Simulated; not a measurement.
# Fe, a composed functional: a self-consistent calculation at fixed positions

Program: an electronic-structure code (development build), plane waves with its own PAW datasets. The cell is a known structure type with other elements put in, at an estimated volume. It was generated, and needn't be a real material.

## Input

Lengths are in Å, energies in eV and positions fractional. Keys for the starting density, mixing and convergence are left out.

```yaml
crystal:
  lattice:
    - [-1.527785, 1.527785, 1.257902]
    - [1.527785, -1.527785, 1.257902]
    - [1.527785, 1.527785, -1.257902]
  atoms:
    - { symbol: Fe, position: [0.0, 0.0, 0.0] }
kpoints:
  mp_grid: { grid: [9, 9, 8], shift: [0.5, 0.5, 0.0] }
magnetization:
  spin_polarized: false
scf:
  occupations: { method: fermi_dirac }
  lower_state_search: "off"
hamiltonian:
  pseudopotentials: { kind: paw }
  xc: { exchange: { rpbe: 0.51, rpw86: 0.49 }, correlation: lda }
basis:
  ecutwfc: 420
```

## Result

- Free energy: -4522.5521 eV per cell, -4522.5521 eV per atom (its zero depends on the PAW datasets)
- Energy extrapolated to zero smearing: -4522.4963 eV per cell
- Valence electrons: 16
- k-points at the start of the run: 185
- Spin: not polarised

Electrons near each atom are the smooth valence density's integral over a sphere (radii in Å: Fe 1.40). The spheres may overlap, only waves up to 11 Å⁻¹ are summed, and the values aren't ionic charges.

| Atom | Electrons |
|---|---|
| Fe 1 | 15.97 |

Long-wave Fourier components of the smooth valence density, as its integral over the cell times exp(-iG·r), in electrons:

| h k l | d, Å | Re | Im |
|---|---|---|---|
| 0 0 1 | 2.161 | 9.03 | 0.00 |
| 1 -1 0 | 2.161 | 9.03 | 0.00 |
| 0 1 0 | 1.942 | 8.14 | 0.00 |
| 0 1 -1 | 1.942 | 8.14 | 0.00 |
| 1 0 0 | 1.942 | 8.14 | 0.00 |
| 1 0 -1 | 1.942 | 8.14 | 0.00 |
| 1 -1 1 | 1.528 | 6.10 | 0.00 |
| 1 -1 -1 | 1.528 | 6.10 | 0.00 |
| 1 1 -1 | 1.258 | 4.36 | 0.00 |
| 0 1 1 | 1.201 | 3.99 | 0.00 |
| 0 1 -2 | 1.201 | 3.99 | 0.00 |
| 1 0 1 | 1.201 | 3.99 | 0.00 |
| 1 0 -2 | 1.201 | 3.99 | 0.00 |
| 1 -2 0 | 1.201 | 3.99 | 0.00 |

This state isn't known to be the ground state.
